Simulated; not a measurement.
# Nb4C4, PBEsol: a self-consistent calculation at fixed positions

Program: an electronic-structure code (development build), plane waves with its own PAW datasets. The cell is a slab in vacuum. It was generated, and needn't be a real material.

## Input

Lengths are in Å, energies in eV and positions fractional. Keys for the starting density, mixing and convergence are left out.

```yaml
crystal:
  lattice:
    - [3.300113, 0.0, 0.0]
    - [-1.648599, 2.710105, 0.0]
    - [0.0, 0.0, 22.950436]
  atoms:
    - { symbol: Nb, position: [0.882458, 0.087536, 0.030289], spin: -1.0 }
    - { symbol: Nb, position: [0.51034, 0.339693, 0.137998], spin: 1.0 }
    - { symbol: Nb, position: [0.268657, 0.711457, 0.253727], spin: -1.0 }
    - { symbol: Nb, position: [0.917792, 0.972605, 0.356583], spin: 1.0 }
    - { symbol: C, position: [0.230194, 0.722449, 0.082664] }
    - { symbol: C, position: [0.861684, 0.972546, 0.19113] }
    - { symbol: C, position: [0.6654, 0.371358, 0.297798] }
    - { symbol: C, position: [0.223327, 0.614984, 0.40791] }
kpoints:
  mp_grid: { grid: [6, 7, 1], shift: [0.0, 0.5, 0.0] }
magnetization:
  spin_polarized: true
scf:
  occupations: { method: gaussian, width: 0.095 }
hamiltonian:
  pseudopotentials: { kind: paw }
  xc: pbesol
basis:
  ecutwfc: 420
```

## Result

- Free energy: -18967.0250 eV per cell, -2370.8781 eV per atom (its zero depends on the PAW datasets)
- Energy extrapolated to zero smearing: -18967.0135 eV per cell
- Valence electrons: 68
- k-points at the start of the run: 22
- Spin: collinear, with every site's spin moment under 0.01 μB

Electrons near each atom are the smooth valence density's integral over a sphere (radii in Å: Nb 1.40, C 1.06). The spheres may overlap, only waves up to 11 Å⁻¹ are summed, and the values aren't ionic charges.

| Atom | Electrons |
|---|---|
| Nb 1 | 11.42 |
| Nb 2 | 11.76 |
| Nb 3 | 11.89 |
| Nb 4 | 11.73 |
| C 5 | 3.99 |
| C 6 | 3.91 |
| C 7 | 4.14 |
| C 8 | 3.52 |

Long-wave Fourier components of the smooth valence density, as its integral over the cell times exp(-iG·r), in electrons:

| h k l | d, Å | Re | Im |
|---|---|---|---|
| 0 0 1 | 22.950 | 13.0 | -46.7 |
| 0 0 2 | 11.475 | -8.18 | -4.41 |
| 0 0 3 | 7.650 | 11.3 | -9.02 |
| 0 0 4 | 5.738 | -3.74 | -9.97 |
| 0 0 5 | 4.590 | 3.03 | -0.95 |
| 0 0 6 | 3.825 | 1.30 | -6.15 |
| 0 0 7 | 3.279 | 2.89 | 1.06 |
| 0 0 8 | 2.869 | 10.3 | -7.98 |
| 1 0 0 | 2.819 | 3.94 | 0.80 |
| 1 -1 0 | 2.818 | 1.99 | 5.40 |
| 1 0 1 | 2.798 | -3.60 | 2.12 |
| 1 0 -1 | 2.798 | -0.69 | 2.62 |
| 1 -1 1 | 2.797 | 1.19 | 0.64 |
| 1 -1 -1 | 2.797 | -0.54 | 1.39 |

This state isn't known to be the ground state.
